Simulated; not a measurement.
# GeSe2, r2SCAN: a self-consistent calculation at fixed positions

Program: an electronic-structure code (development build), plane waves with its own PAW datasets. The cell is a known structure type with other elements put in, then strained and with its atoms displaced. It was generated, and needn't be a real material.

## Input

Lengths are in Å, energies in eV and positions fractional. Keys for the starting density, mixing and convergence are left out.

```yaml
crystal:
  lattice:
    - [3.705314, -0.035703, 0.031606]
    - [-1.883577, 3.227748, 0.016124]
    - [0.050966, 0.059448, 6.089428]
  atoms:
    - { symbol: Ge, position: [0.017768, 0.022051, 0.032432] }
    - { symbol: Se, position: [0.27396, 0.644708, 0.291584] }
    - { symbol: Se, position: [0.716202, 0.427156, 0.748749] }
kpoints:
  mp_grid: { grid: [6, 6, 3], shift: [0.5, 0.0, 0.0] }
magnetization:
  spin_polarized: false
scf:
  occupations: { method: fermi_dirac }
  lower_state_search: "off"
hamiltonian:
  pseudopotentials: { kind: paw }
  xc: r2scan
basis:
  ecutwfc: 500
```

## Result

- Free energy: -15259.1580 eV per cell, -5086.3860 eV per atom (its zero depends on the PAW datasets)
- Energy extrapolated to zero smearing: -15259.1355 eV per cell
- Valence electrons: 46
- k-points at the start of the run: 54
- Spin: not polarised

Electrons near each atom are the smooth valence density's integral over a sphere (radii in Å: Ge 1.40, Se 1.40). The spheres may overlap, only waves up to 11 Å⁻¹ are summed, and the values aren't ionic charges.

| Atom | Electrons |
|---|---|
| Ge 1 | 12.68 |
| Se 2 | 14.91 |
| Se 3 | 14.83 |

Long-wave Fourier components of the smooth valence density, as the integral over the cell of the density times exp(-iG·r), in electrons:

| h k l | d, Å | Re | Im |
|---|---|---|---|
| 0 0 1 | 6.088 | 8.36 | -2.00 |
| 1 -1 0 | 3.236 | -0.61 | -2.48 |
| 0 1 0 | 3.209 | -7.31 | 2.58 |
| 1 0 0 | 3.182 | 5.76 | -1.22 |
| 0 0 2 | 3.044 | -11.6 | 1.49 |
| 1 -1 1 | 2.863 | 28.6 | 0.91 |
| 0 1 1 | 2.862 | 23.2 | -8.43 |
| 1 -1 -1 | 2.851 | -6.65 | -4.23 |
| 1 0 1 | 2.849 | -11.0 | -0.98 |
| 0 1 -1 | 2.816 | -1.65 | 1.67 |
| 1 0 -1 | 2.792 | 29.5 | 4.08 |
| 0 1 2 | 2.231 | 15.6 | -8.73 |
| 1 0 2 | 2.227 | 14.1 | -5.54 |
| 1 -1 2 | 2.223 | 11.3 | -2.97 |

This state isn't known to be the ground state.
